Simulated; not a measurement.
# O4K2F5S2CsPb, LDA: a self-consistent calculation at fixed positions

Program: an electronic-structure code (development build), plane waves with its own PAW datasets. The cell is a stack of two films. It was generated, and needn't be a real material.

## Input

Lengths are in Å, energies in eV and positions fractional. Keys for the starting density, mixing and convergence are left out.

```yaml
crystal:
  lattice:
    - [5.224306, 0.051361, 0.016031]
    - [0.046416, 4.786364, 0.000729]
    - [0.03765, 0.001894, 12.330174]
  atoms:
    - { symbol: O, position: [0.706357, 0.934102, 0.111314] }
    - { symbol: O, position: [0.211413, 0.997504, 0.469903] }
    - { symbol: O, position: [0.642732, 0.98368, 0.472306] }
    - { symbol: O, position: [0.138181, 0.936578, 0.106732] }
    - { symbol: K, position: [0.922117, 0.478209, 0.458591] }
    - { symbol: K, position: [0.421654, 0.448391, 0.124205] }
    - { symbol: F, position: [0.93073, 0.289959, 0.219006] }
    - { symbol: F, position: [0.426864, 0.635135, 0.35695] }
    - { symbol: S, position: [0.930675, 0.958715, 0.189432] }
    - { symbol: S, position: [0.419676, 0.961013, 0.386966] }
    - { symbol: Cs, position: [0.871848, 0.963728, 0.681578] }
    - { symbol: F, position: [0.866282, 0.46147, 0.860835] }
    - { symbol: F, position: [0.364497, 0.961077, 0.86295] }
    - { symbol: F, position: [0.369464, 0.457889, 0.683241] }
    - { symbol: Pb, position: [0.372096, 0.464799, 0.863152] }
kpoints:
  mp_grid: { grid: [4, 4, 2], shift: [0.0, 0.5, 0.5] }
magnetization:
  spin_polarized: false
scf:
  occupations: { method: gaussian, width: 0.1959 }
  lower_state_search: "off"
hamiltonian:
  pseudopotentials: { kind: paw }
  xc: lda
basis:
  ecutwfc: 420
```

## Result

- Free energy: -28031.7129 eV per cell, -1868.7809 eV per atom (its zero depends on the PAW datasets)
- Energy extrapolated to zero smearing: -28031.7129 eV per cell
- Valence electrons: 112
- k-points at the start of the run: 16
- Spin: not polarised

Electrons near each atom are the smooth valence density's integral over a sphere (radii in Å: O 0.95, K 1.40, F 0.96, S 1.32, Cs 1.40, Pb 1.40). The spheres may overlap, only waves up to 11 Å⁻¹ are summed, and the values aren't ionic charges.

| Atom | Electrons |
|---|---|
| O 1 | 5.79 |
| O 2 | 5.84 |
| O 3 | 5.75 |
| O 4 | 5.85 |
| K 5 | 7.81 |
| K 6 | 7.82 |
| F 7 | 6.77 |
| F 8 | 6.78 |
| S 9 | 8.00 |
| S 10 | 7.80 |
| Cs 11 | 6.66 |
| F 12 | 6.60 |
| F 13 | 6.63 |
| F 14 | 6.62 |
| Pb 15 | 11.82 |

Long-wave Fourier components of the smooth valence density, as its integral over the cell times exp(-iG·r), in electrons:

| h k l | d, Å | Re | Im |
|---|---|---|---|
| 0 0 1 | 12.330 | 1.70 | -4.26 |
| 0 0 2 | 6.165 | -3.49 | 9.15 |
| 1 0 0 | 5.223 | -7.63 | -8.67 |
| 1 0 1 | 4.820 | 3.88 | -10.4 |
| 1 0 -1 | 4.799 | -8.48 | 2.43 |
| 0 1 0 | 4.786 | -1.06 | -0.19 |
| 0 1 1 | 4.462 | -3.70 | -15.2 |
| 0 1 -1 | 4.461 | -8.63 | 8.14 |
| 0 0 3 | 4.110 | -30.0 | -14.1 |
| 1 0 2 | 3.997 | 7.48 | -11.9 |
| 1 0 -2 | 3.973 | -10.6 | 12.5 |
| 0 1 2 | 3.781 | 6.18 | -7.42 |
| 0 1 -2 | 3.780 | 12.0 | 17.7 |
| 1 1 0 | 3.563 | 8.60 | -1.22 |

This state isn't known to be the ground state.
